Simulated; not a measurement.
# V2O6Sr2, r2SCAN +U: a self-consistent calculation at fixed positions

Program: an electronic-structure code (development build), plane waves with its own PAW datasets. The cell is a known structure type with other elements put in, at an estimated volume. It was generated, and needn't be a real material.

## Input

Lengths are in Å, energies in eV and positions fractional. Keys for the starting density, mixing and convergence are left out.

```yaml
crystal:
  lattice:
    - [0.0, 3.89155414, 3.89155414]
    - [3.89155414, 0.0, 3.89155414]
    - [3.89155414, 3.89155414, 0.0]
  atoms:
    - { symbol: V, position: [0.0, 0.0, 0.0], spin: 2.0 }
    - { symbol: V, position: [0.5, 0.5, 0.5], spin: 2.0 }
    - { symbol: O, position: [0.75, 0.25, 0.25] }
    - { symbol: O, position: [0.25, 0.75, 0.75] }
    - { symbol: O, position: [0.25, 0.75, 0.25] }
    - { symbol: O, position: [0.75, 0.25, 0.75] }
    - { symbol: O, position: [0.25, 0.25, 0.75] }
    - { symbol: O, position: [0.75, 0.75, 0.25] }
    - { symbol: Sr, position: [0.25, 0.25, 0.25] }
    - { symbol: Sr, position: [0.75, 0.75, 0.75] }
kpoints:
  mp_grid: { grid: [4, 4, 4], shift: [0.0, 0.0, 0.0] }
magnetization:
  spin_polarized: true
scf:
  occupations: { method: fermi_dirac, width: 0.0399 }
hamiltonian:
  pseudopotentials: { kind: paw }
  xc: r2scan
  hubbard:
    sites: [{ species: V, l: d, u_eff: 5.35 }]
    projectors: all-electron-ortho-atomic
basis:
  ecutwfc: 500
```

## Result

- Free energy: -16361.4916 eV per cell, -1636.1492 eV per atom (its zero depends on the PAW datasets)
- Energy extrapolated to zero smearing: -16361.4916 eV per cell
- Valence electrons: 82
- k-points at the start of the run: 36 (the crystal's symmetry wasn't imposed)
- Spin: collinear
- Total spin moment of the cell: about 2.0 μB

Electrons near each atom are the smooth valence density's integral over a sphere (radii in Å: V 1.40, O 0.95, Sr 1.40). The spheres may overlap, only waves up to 11 Å⁻¹ are summed, and the values aren't ionic charges. The spin moments are the program's own, from other spheres that don't overlap.

| Atom | Electrons | Spin moment, μB |
|---|---|---|
| V 1 | 13.07 | 0.89 |
| V 2 | 13.07 | 0.89 |
| O 3 | 5.78 | -0.04 |
| O 4 | 5.78 | -0.04 |
| O 5 | 5.78 | -0.04 |
| O 6 | 5.78 | -0.04 |
| O 7 | 5.78 | -0.03 |
| O 8 | 5.78 | -0.03 |
| Sr 9 | 8.05 | 0.00 |
| Sr 10 | 8.05 | 0.00 |

Long-wave Fourier components of the smooth valence density, as its integral over the cell times exp(-iG·r), in electrons:

| h k l | d, Å | Re | Im |
|---|---|---|---|
| 0 1 1 | 3.892 | 17.1 | 0.00 |
| 1 0 1 | 3.892 | 17.1 | 0.00 |
| 1 1 0 | 3.892 | 17.1 | 0.00 |
| 1 1 2 | 2.752 | 14.8 | 0.00 |
| 1 -1 0 | 2.752 | 14.9 | 0.00 |
| 0 1 -1 | 2.752 | 14.8 | 0.00 |
| 1 0 -1 | 2.752 | 14.9 | 0.00 |
| 1 2 1 | 2.752 | 14.8 | 0.00 |
| 2 1 1 | 2.752 | 14.9 | 0.00 |
| 0 2 1 | 2.347 | 0.02 | 0.00 |
| 2 0 1 | 2.347 | -0.09 | 0.00 |
| 2 1 2 | 2.347 | -0.11 | 0.00 |
| 0 1 2 | 2.347 | 0.11 | 0.00 |
| 1 -1 1 | 2.347 | -0.02 | 0.00 |

This state isn't known to be the ground state.
